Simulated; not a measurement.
# CdGa2Mo4, a composed functional: a self-consistent calculation at fixed positions

Program: an electronic-structure code (development build), plane waves with its own PAW datasets. The cell is a known structure type with other elements put in, at an estimated volume. It was generated, and needn't be a real material.

## Input

Lengths are in Å, energies in eV and positions fractional. Keys for the starting density, mixing and convergence are left out.

```yaml
crystal:
  lattice:
    - [0.0, 5.147966, 0.0]
    - [5.147966, 0.0, 0.0]
    - [2.573983, 2.573983, -4.782696]
  atoms:
    - { symbol: Cd, position: [0.0, 0.0, 0.0] }
    - { symbol: Ga, position: [0.5, 0.5, 0.0] }
    - { symbol: Ga, position: [0.75, 0.25, 0.5] }
    - { symbol: Mo, position: [0.4049, 0.4092, 0.7252] }
    - { symbol: Mo, position: [0.5908, 0.1301, 0.2748] }
    - { symbol: Mo, position: [0.8699, 0.8656, 0.7252] }
    - { symbol: Mo, position: [0.1344, 0.5951, 0.2748] }
kpoints:
  mp_grid: { grid: [2, 2, 2], shift: [0, 0, 0] }
magnetization:
  spin_polarized: false
scf:
  occupations: { method: cold, width: 0.0133 }
hamiltonian:
  pseudopotentials: { kind: paw }
  xc:
    exchange: pbe
    correlation: pbe
    exx: { coeff: 0.19, omega: 0.32 }
basis:
  ecutwfc: 420
```

## Result

The hybrid ran on the mesh above. Its free energy and density were then corrected to a 4×4×4 mesh, by adding the change that a PBE run showed between the two meshes.

- Free energy: -35631.1452 eV per cell, -5090.1636 eV per atom (its zero depends on the PAW datasets)
- Valence electrons: 102
- k-points at the start of the run: 4
- Spin: not polarised

Electrons near each atom are the smooth valence density's integral over a sphere (radii in Å: Cd 1.40, Ga 1.40, Mo 1.40). The spheres may overlap, only waves up to 11 Å⁻¹ are summed, and the values aren't ionic charges.

| Atom | Electrons |
|---|---|
| Cd 1 | 19.57 |
| Ga 2 | 14.00 |
| Ga 3 | 14.01 |
| Mo 4 | 12.98 |
| Mo 5 | 12.98 |
| Mo 6 | 12.98 |
| Mo 7 | 12.98 |

Long-wave Fourier components of the smooth valence density, as its integral over the cell times exp(-iG·r), in electrons:

| h k l | d, Å | Re | Im |
|---|---|---|---|
| 0 0 1 | 4.783 | 10.0 | 0.00 |
| 0 1 0 | 4.533 | 2.19 | -10.5 |
| 0 1 1 | 4.533 | 2.19 | 10.5 |
| 1 0 0 | 4.533 | 2.19 | 10.5 |
| 1 0 1 | 4.533 | 2.19 | -10.5 |
| 1 1 1 | 3.640 | 15.6 | 0.00 |
| 1 -1 0 | 3.640 | 15.6 | 0.00 |
| 1 1 0 | 2.897 | 30.8 | 28.7 |
| 1 1 2 | 2.897 | 30.8 | -28.7 |
| 1 -1 1 | 2.897 | 30.8 | 28.7 |
| 1 -1 -1 | 2.897 | 30.8 | -28.7 |
| 0 1 2 | 2.711 | 6.74 | -8.76 |
| 0 1 -1 | 2.711 | 6.74 | 8.76 |
| 1 0 2 | 2.711 | 6.74 | 8.76 |

This state isn't known to be the ground state.
